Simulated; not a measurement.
# Cu7, PBE: a self-consistent calculation at fixed positions

Program: an electronic-structure code (development build), plane waves with its own PAW datasets. The cell is a crystal's, with a point defect. It was generated, and needn't be a real material.

## Input

Lengths are in Å, energies in eV and positions fractional. Keys for the starting density, mixing and convergence are left out.

```yaml
crystal:
  lattice:
    - [3.966767, 0.01234, -4.002775]
    - [0.025599, 3.949341, 0.013259]
    - [3.931569, 0.038858, 3.967577]
  atoms:
    - { symbol: Cu, position: [0.2715, 0.484941, 0.774951] }
    - { symbol: Cu, position: [0.763238, 0.507293, 0.249157] }
    - { symbol: Cu, position: [0.019883, 0.055391, 0.538058] }
    - { symbol: Cu, position: [0.480353, 0.02817, 0.096353] }
    - { symbol: Cu, position: [0.28547, 0.444975, 0.270092] }
    - { symbol: Cu, position: [0.940252, 0.065053, 0.970031] }
    - { symbol: Cu, position: [0.559545, 0.122131, 0.472148] }
kpoints:
  mp_grid: { grid: [3, 5, 3], shift: [0.0, 0.0, 0.5] }
magnetization:
  spin_polarized: false
scf:
  occupations: { method: fermi_dirac }
  lower_state_search: "off"
hamiltonian:
  pseudopotentials: { kind: paw }
  xc: pbe
basis:
  ecutwfc: 420
```

## Result

- Free energy: -46371.5744 eV per cell, -6624.5106 eV per atom (its zero depends on the PAW datasets)
- Energy extrapolated to zero smearing: -46371.5239 eV per cell
- Valence electrons: 133
- k-points at the start of the run: 23
- Spin: not polarised

Electrons near each atom are the smooth valence density's integral over a sphere (radii in Å: Cu 1.40). The spheres may overlap, only waves up to 11 Å⁻¹ are summed, and the values aren't ionic charges.

| Atom | Electrons |
|---|---|
| Cu 1 | 18.09 |
| Cu 2 | 18.32 |
| Cu 3 | 18.24 |
| Cu 4 | 18.57 |
| Cu 5 | 18.47 |
| Cu 6 | 18.16 |
| Cu 7 | 18.56 |

Long-wave Fourier components of the smooth valence density, as its integral over the cell times exp(-iG·r), in electrons:

| h k l | d, Å | Re | Im |
|---|---|---|---|
| 1 0 0 | 5.635 | -4.77 | -8.44 |
| 0 0 1 | 5.585 | -2.03 | -23.1 |
| 1 0 -1 | 3.985 | -14.6 | -18.6 |
| 0 1 0 | 3.949 | 10.0 | -32.3 |
| 1 0 1 | 3.949 | 16.4 | 18.3 |
| 0 1 1 | 3.246 | -3.31 | 17.5 |
| 1 1 0 | 3.241 | 3.96 | 22.1 |
| 1 -1 0 | 3.227 | 8.09 | 15.9 |
| 0 1 -1 | 3.203 | 4.71 | -2.15 |
| 2 0 0 | 2.817 | 7.73 | 12.2 |
| 1 -1 -1 | 2.815 | 19.5 | -2.07 |
| 1 1 1 | 2.811 | -13.5 | 12.9 |
| 1 1 -1 | 2.796 | 5.80 | -24.5 |
| 0 0 2 | 2.792 | 2.55 | -1.90 |

This state isn't known to be the ground state.
